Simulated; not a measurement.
# H8N4Na4, PBE: a self-consistent calculation at fixed positions

Program: an electronic-structure code (development build), plane waves with its own PAW datasets. The cell is a slab in vacuum. It was generated, and needn't be a real material.

## Input

Lengths are in Å, energies in eV and positions fractional. Keys for the starting density, mixing and convergence are left out.

```yaml
crystal:
  lattice:
    - [6.002463, 0.0, 0.0]
    - [2.883063, 6.230174, 0.0]
    - [0.0, 0.0, 16.172117]
  atoms:
    - { symbol: H, position: [0.164408, 0.303298, 0.261657] }
    - { symbol: H, position: [0.954649, 0.517839, 0.255206] }
    - { symbol: H, position: [0.631873, 0.156326, 0.033967] }
    - { symbol: H, position: [0.615931, 0.040005, 0.092477] }
    - { symbol: H, position: [0.534676, 0.071915, 0.291928] }
    - { symbol: H, position: [0.719305, 0.872266, 0.30839] }
    - { symbol: H, position: [0.3566, 0.720092, 0.214252] }
    - { symbol: H, position: [0.378296, 0.860463, 0.153629] }
    - { symbol: "N", position: [0.993109, 0.372414, 0.249423] }
    - { symbol: "N", position: [0.672587, 0.120448, 0.091578] }
    - { symbol: "N", position: [0.022874, 0.507472, 0.006471] }
    - { symbol: "N", position: [0.328005, 0.759313, 0.161236] }
    - { symbol: Na, position: [0.733667, 0.458879, 0.117079] }
    - { symbol: Na, position: [0.935978, 0.024619, 0.199403] }
    - { symbol: Na, position: [0.275224, 0.411432, 0.131436] }
    - { symbol: Na, position: [0.060288, 0.8567, 0.037554] }
kpoints:
  mp_grid: { grid: [4, 3, 1], shift: [0.5, 0.5, 0.0] }
magnetization:
  spin_polarized: false
scf:
  occupations: { method: fermi_dirac }
  lower_state_search: "off"
hamiltonian:
  pseudopotentials: { kind: paw }
  xc: pbe
basis:
  ecutwfc: 420
```

## Result

- Free energy: -7600.6786 eV per cell, -475.0424 eV per atom (its zero depends on the PAW datasets)
- Energy extrapolated to zero smearing: -7600.4939 eV per cell
- Valence electrons: 64
- k-points at the start of the run: 6
- Spin: not polarised

Electrons near each atom are the smooth valence density's integral over a sphere (radii in Å: H 0.66, N 1.02, Na 1.40). The spheres may overlap, only waves up to 11 Å⁻¹ are summed, and the values aren't ionic charges.

| Atom | Electrons |
|---|---|
| H 1 | 1.10 |
| H 2 | 1.15 |
| H 3 | 1.07 |
| H 4 | 1.64 |
| H 5 | 0.47 |
| H 6 | 0.47 |
| H 7 | 1.24 |
| H 8 | 1.29 |
| N 9 | 5.32 |
| N 10 | 5.59 |
| N 11 | 4.28 |
| N 12 | 5.54 |
| Na 13 | 8.29 |
| Na 14 | 8.37 |
| Na 15 | 8.34 |
| Na 16 | 8.28 |

Long-wave Fourier components of the smooth valence density, as its integral over the cell times exp(-iG·r), in electrons:

| h k l | d, Å | Re | Im |
|---|---|---|---|
| 0 0 1 | 16.172 | 37.5 | -41.3 |
| 0 0 2 | 8.086 | -2.52 | -36.1 |
| 0 1 0 | 6.230 | -4.30 | -3.05 |
| 0 1 1 | 5.814 | -8.68 | 2.82 |
| 0 1 -1 | 5.814 | 1.04 | -0.94 |
| 1 0 0 | 5.447 | 15.6 | 0.39 |
| 0 0 3 | 5.391 | -11.7 | -11.3 |
| 1 1 0 | 5.367 | 9.46 | 6.05 |
| 1 0 1 | 5.162 | 8.87 | -8.23 |
| 1 0 -1 | 5.162 | 7.63 | 7.41 |
| 1 1 1 | 5.094 | 8.18 | 0.71 |
| 1 1 -1 | 5.094 | 8.01 | 14.8 |
| 0 1 2 | 4.935 | -3.94 | 9.37 |
| 0 1 -2 | 4.935 | 0.77 | 1.99 |

This state isn't known to be the ground state.
